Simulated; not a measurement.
# N8C4Pb4, a composed functional: a self-consistent calculation at fixed positions

Program: an electronic-structure code (development build), plane waves with its own PAW datasets. The cell is strained, with displaced atoms. It was generated, and needn't be a real material.

## Input

Lengths are in Å, energies in eV and positions fractional. Keys for the starting density, mixing and convergence are left out.

```yaml
crystal:
  lattice:
    - [5.483417, -0.003562, -0.008476]
    - [-0.007526, 11.871971, 0.175145]
    - [-0.005903, 0.05773, 3.791806]
  atoms:
    - { symbol: "N", position: [0.431916, 0.147145, 0.461657] }
    - { symbol: "N", position: [0.566722, 0.858961, 0.965314] }
    - { symbol: "N", position: [0.079308, 0.6452, 0.939409] }
    - { symbol: "N", position: [0.936489, 0.359603, 0.464459] }
    - { symbol: C, position: [0.626719, 0.107494, 0.458909] }
    - { symbol: C, position: [0.384032, 0.900398, 0.955254] }
    - { symbol: C, position: [0.873487, 0.605147, 0.971303] }
    - { symbol: C, position: [0.135577, 0.396609, 0.46693] }
    - { symbol: Pb, position: [0.119241, 0.141524, 0.997341] }
    - { symbol: Pb, position: [0.883498, 0.8639, 0.505386] }
    - { symbol: Pb, position: [0.395342, 0.632955, 0.50706] }
    - { symbol: Pb, position: [0.596601, 0.370259, 0.990226] }
    - { symbol: "N", position: [0.823216, 0.060087, 0.486472] }
    - { symbol: "N", position: [0.170151, 0.939106, 0.94708] }
    - { symbol: "N", position: [0.675745, 0.566402, 0.939373] }
    - { symbol: "N", position: [0.316038, 0.443693, 0.444367] }
kpoints:
  mp_grid: { grid: [4, 2, 5], shift: [0.0, 0.5, 0.5] }
magnetization:
  spin_polarized: false
scf:
  occupations: { method: cold, width: 0.1435 }
  lower_state_search: "off"
hamiltonian:
  pseudopotentials: { kind: paw }
  xc: { exchange: r2scan, correlation: pbe }
basis:
  ecutwfc: 500
```

## Result

- Free energy: -51759.2904 eV per cell, -3234.9557 eV per atom (its zero depends on the PAW datasets)
- Energy extrapolated to zero smearing: -51759.2904 eV per cell
- Valence electrons: 112
- k-points at the start of the run: 20
- Spin: not polarised

Electrons near each atom are the smooth valence density's integral over a sphere (radii in Å: N 1.02, C 1.06, Pb 1.40). The spheres may overlap, only waves up to 11 Å⁻¹ are summed, and the values aren't ionic charges.

| Atom | Electrons |
|---|---|
| N 1 | 5.46 |
| N 2 | 5.58 |
| N 3 | 5.32 |
| N 4 | 5.42 |
| C 5 | 5.50 |
| C 6 | 5.57 |
| C 7 | 5.40 |
| C 8 | 5.79 |
| Pb 9 | 11.82 |
| Pb 10 | 11.85 |
| Pb 11 | 11.90 |
| Pb 12 | 11.83 |
| N 13 | 5.39 |
| N 14 | 5.31 |
| N 15 | 5.50 |
| N 16 | 5.62 |

Long-wave Fourier components of the smooth valence density, as its integral over the cell times exp(-iG·r), in electrons:

| h k l | d, Å | Re | Im |
|---|---|---|---|
| 0 1 0 | 11.868 | -0.91 | 0.08 |
| 0 2 0 | 5.934 | 6.63 | -0.16 |
| 1 0 0 | 5.483 | -1.47 | -1.04 |
| 1 -1 0 | 4.980 | 14.1 | 0.97 |
| 1 1 0 | 4.976 | 10.4 | 0.97 |
| 1 -2 0 | 4.030 | 11.9 | 0.19 |
| 1 2 0 | 4.025 | -13.7 | 0.77 |
| 0 3 0 | 3.956 | -1.30 | 0.92 |
| 0 0 1 | 3.791 | -0.49 | 2.96 |
| 0 1 1 | 3.643 | -6.23 | -2.56 |
| 0 1 -1 | 3.580 | 6.22 | -2.97 |
| 0 2 1 | 3.239 | 0.24 | 0.81 |
| 1 -3 0 | 3.210 | -3.53 | 0.06 |
| 1 3 0 | 3.206 | -2.97 | 0.15 |

This state isn't known to be the ground state.
